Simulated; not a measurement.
# Ge2Nd2Ni2, PBE: a self-consistent calculation at fixed positions

Program: an electronic-structure code (development build), plane waves with its own PAW datasets. The cell is a known structure type with other elements put in, then strained and with its atoms displaced. It was generated, and needn't be a real material.

## Input

Lengths are in Å, energies in eV and positions fractional. Keys for the starting density, mixing and convergence are left out.

```yaml
crystal:
  lattice:
    - [4.203923, -0.036003, 0.019079]
    - [-0.036003, 4.137164, -0.027749]
    - [0.031268, -0.045477, 6.78903]
  atoms:
    - { symbol: Ge, position: [0.039651, 0.502778, 0.778404] }
    - { symbol: Ge, position: [0.490126, 0.972926, 0.183876] }
    - { symbol: Nd, position: [0.970992, 0.446184, 0.287339] }
    - { symbol: Nd, position: [0.429694, 0.040949, 0.672773] }
    - { symbol: Ni, position: [0.019172, 0.974877, 0.010787] }
    - { symbol: Ni, position: [0.403801, 0.512038, 0.993722] }
kpoints:
  mp_grid: { grid: [4, 4, 3], shift: [0.5, 0.5, 0.5] }
magnetization:
  spin_polarized: false
scf:
  occupations: { method: fermi_dirac }
  lower_state_search: "off"
hamiltonian:
  pseudopotentials: { kind: paw }
  xc: pbe
basis:
  ecutwfc: 420
```

## Result

- Free energy: -34930.9639 eV per cell, -5821.8273 eV per atom (its zero depends on the PAW datasets)
- Energy extrapolated to zero smearing: -34930.3803 eV per cell
- Valence electrons: 92
- k-points at the start of the run: 24
- Spin: not polarised

Electrons near each atom are the smooth valence density's integral over a sphere (radii in Å: Ge 1.40, Nd 1.40, Ni 1.38). The spheres may overlap, only waves up to 11 Å⁻¹ are summed, and the values aren't ionic charges.

| Atom | Electrons |
|---|---|
| Ge 1 | 13.36 |
| Ge 2 | 13.27 |
| Nd 3 | 11.65 |
| Nd 4 | 11.60 |
| Ni 5 | 17.89 |
| Ni 6 | 18.03 |

Long-wave Fourier components of the smooth valence density, as its integral over the cell times exp(-iG·r), in electrons:

| h k l | d, Å | Re | Im |
|---|---|---|---|
| 0 0 1 | 6.788 | 33.1 | -0.63 |
| 1 0 0 | 4.203 | 3.06 | -16.5 |
| 0 1 0 | 4.136 | -0.11 | 0.36 |
| 1 0 1 | 3.588 | 8.26 | -5.21 |
| 1 0 -1 | 3.559 | -5.09 | -14.0 |
| 0 1 -1 | 3.553 | -0.46 | 13.3 |
| 0 1 1 | 3.512 | 1.17 | -1.93 |
| 0 0 2 | 3.394 | 0.65 | -7.74 |
| 1 -1 0 | 2.974 | -6.65 | 4.99 |
| 1 1 0 | 2.923 | -5.07 | 3.37 |
| 1 -1 1 | 2.740 | 23.1 | 7.68 |
| 1 -1 -1 | 2.708 | 18.2 | 6.07 |
| 1 1 -1 | 2.688 | 28.8 | 8.79 |
| 1 1 1 | 2.682 | 16.3 | 6.53 |

This state isn't known to be the ground state.
